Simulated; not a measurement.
# ClLuO4Bi2, PBE: a self-consistent calculation at fixed positions

Program: an electronic-structure code (development build), plane waves with its own PAW datasets. The cell is strained, with displaced atoms. It was generated, and needn't be a real material.

## Input

Lengths are in Å, energies in eV and positions fractional. Keys for the starting density, mixing and convergence are left out.

```yaml
crystal:
  lattice:
    - [3.870321, 0.011847, -0.005212]
    - [0.011847, 3.888075, -0.004439]
    - [-0.012072, -0.010282, 9.040591]
  atoms:
    - { symbol: Cl, position: [0.044985, 0.996273, 0.525107] }
    - { symbol: Lu, position: [0.998392, 0.022195, 0.007264] }
    - { symbol: O, position: [0.464129, 0.958254, 0.86703] }
    - { symbol: O, position: [0.965946, 0.472924, 0.873713] }
    - { symbol: O, position: [0.5576, 0.022998, 0.154081] }
    - { symbol: O, position: [0.033281, 0.517041, 0.169599] }
    - { symbol: Bi, position: [0.506167, 0.482208, 0.716501] }
    - { symbol: Bi, position: [0.477779, 0.551283, 0.296072] }
kpoints:
  mp_grid: { grid: [5, 5, 2], shift: [0.0, 0.0, 0.5] }
magnetization:
  spin_polarized: false
scf:
  occupations: { method: fermi_dirac, width: 0.0184 }
  lower_state_search: "off"
hamiltonian:
  pseudopotentials: { kind: paw }
  xc: pbe
basis:
  ecutwfc: 420
```

## Result

- Free energy: -42879.7191 eV per cell, -5359.9649 eV per atom (its zero depends on the PAW datasets)
- Energy extrapolated to zero smearing: -42879.7191 eV per cell
- Valence electrons: 86
- k-points at the start of the run: 25
- Spin: not polarised

Electrons near each atom are the smooth valence density's integral over a sphere (radii in Å: Cl 1.28, Lu 1.40, O 0.95, Bi 1.40). The spheres may overlap, only waves up to 11 Å⁻¹ are summed, and the values aren't ionic charges.

| Atom | Electrons |
|---|---|
| Cl 1 | 6.19 |
| Lu 2 | 23.03 |
| O 3 | 5.64 |
| O 4 | 5.66 |
| O 5 | 5.66 |
| O 6 | 5.68 |
| Bi 7 | 12.57 |
| Bi 8 | 12.73 |

Long-wave Fourier components of the smooth valence density, as its integral over the cell times exp(-iG·r), in electrons:

| h k l | d, Å | Re | Im |
|---|---|---|---|
| 0 0 1 | 9.040 | 24.7 | -1.23 |
| 0 0 2 | 4.520 | 1.21 | -0.81 |
| 0 1 0 | 3.888 | 4.94 | -0.33 |
| 1 0 0 | 3.870 | 4.84 | -1.38 |
| 0 1 -1 | 3.575 | 15.8 | -2.81 |
| 0 1 1 | 3.569 | 22.2 | -3.58 |
| 1 0 -1 | 3.561 | 19.8 | 3.18 |
| 1 0 1 | 3.554 | 18.4 | 1.13 |
| 0 0 3 | 3.014 | 8.69 | 3.02 |
| 0 1 -2 | 2.951 | 36.0 | 0.39 |
| 0 1 2 | 2.944 | 31.0 | -7.62 |
| 1 0 -2 | 2.944 | 31.8 | 3.26 |
| 1 0 2 | 2.936 | 33.9 | -3.49 |
| 1 1 0 | 2.751 | 17.8 | -3.89 |

This state isn't known to be the ground state.
